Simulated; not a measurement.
# YbPt3, ωPBEh: a self-consistent calculation at fixed positions

Program: an electronic-structure code (development build), plane waves with its own PAW datasets. The cell matches entry 1522642 of the Crystallography Open Database, at 0.963 times its volume per atom.

## Input

Lengths are in Å, energies in eV and positions fractional. Keys for the starting density, mixing and convergence are left out.

```yaml
crystal:
  lattice:
    - [4.02942082, 0.0, 0.0]
    - [0.0, 4.02942082, 0.0]
    - [0.0, 0.0, 4.02942082]
  atoms:
    - { symbol: Yb, position: [0.0, 0.0, 0.0], spin: 1.0 }
    - { symbol: Pt, position: [0.0, 0.5, 0.5], spin: 0.0 }
    - { symbol: Pt, position: [0.5, 0.0, 0.5], spin: 0.0 }
    - { symbol: Pt, position: [0.5, 0.5, 0.0], spin: 0.0 }
kpoints:
  mp_grid: { grid: [5, 5, 5], shift: [0, 0, 0] }
magnetization:
  spin_polarized: true
scf:
  occupations: { method: fermi_dirac }
hamiltonian:
  pseudopotentials: { kind: paw }
  xc: wpbeh
basis:
  ecutwfc: 420
```

## Result

- Free energy: -51330.7110 eV per cell, -12832.6777 eV per atom (its zero depends on the PAW datasets)
- Energy extrapolated to zero smearing: -51330.6908 eV per cell
- Valence electrons: 78
- k-points at the start of the run: 10
- Spin: collinear
- Total spin moment of the cell: about 1.0 μB

Electrons near each atom are the smooth valence density's integral over a sphere (radii in Å: Yb 1.40, Pt 1.40). The spheres may overlap, only waves up to 11 Å⁻¹ are summed, and the values aren't ionic charges. The spin moments are the program's own, from other spheres that don't overlap.

| Atom | Electrons | Spin moment, μB |
|---|---|---|
| Yb 1 | 22.18 | 0.99 |
| Pt 2 | 17.12 | 0.00 |
| Pt 3 | 17.12 | 0.00 |
| Pt 4 | 17.13 | 0.00 |

Long-wave Fourier components of the smooth valence density, as its integral over the cell times exp(-iG·r), in electrons:

| h k l | d, Å | Re | Im |
|---|---|---|---|
| 0 0 1 | 4.029 | 5.38 | 0.00 |
| 0 1 0 | 4.029 | 5.38 | 0.00 |
| 1 0 0 | 4.029 | 5.39 | 0.00 |
| 0 1 1 | 2.849 | 5.37 | 0.00 |
| 0 1 -1 | 2.849 | 5.37 | 0.00 |
| 1 0 1 | 2.849 | 5.36 | 0.00 |
| 1 0 -1 | 2.849 | 5.36 | 0.00 |
| 1 1 0 | 2.849 | 5.36 | 0.00 |
| 1 -1 0 | 2.849 | 5.36 | 0.00 |
| 1 1 1 | 2.326 | 37.7 | 0.00 |
| 1 1 -1 | 2.326 | 37.7 | 0.00 |
| 1 -1 1 | 2.326 | 37.7 | 0.00 |
| 1 -1 -1 | 2.326 | 37.7 | 0.00 |
| 0 0 2 | 2.015 | 31.1 | 0.00 |

This state isn't known to be the ground state.
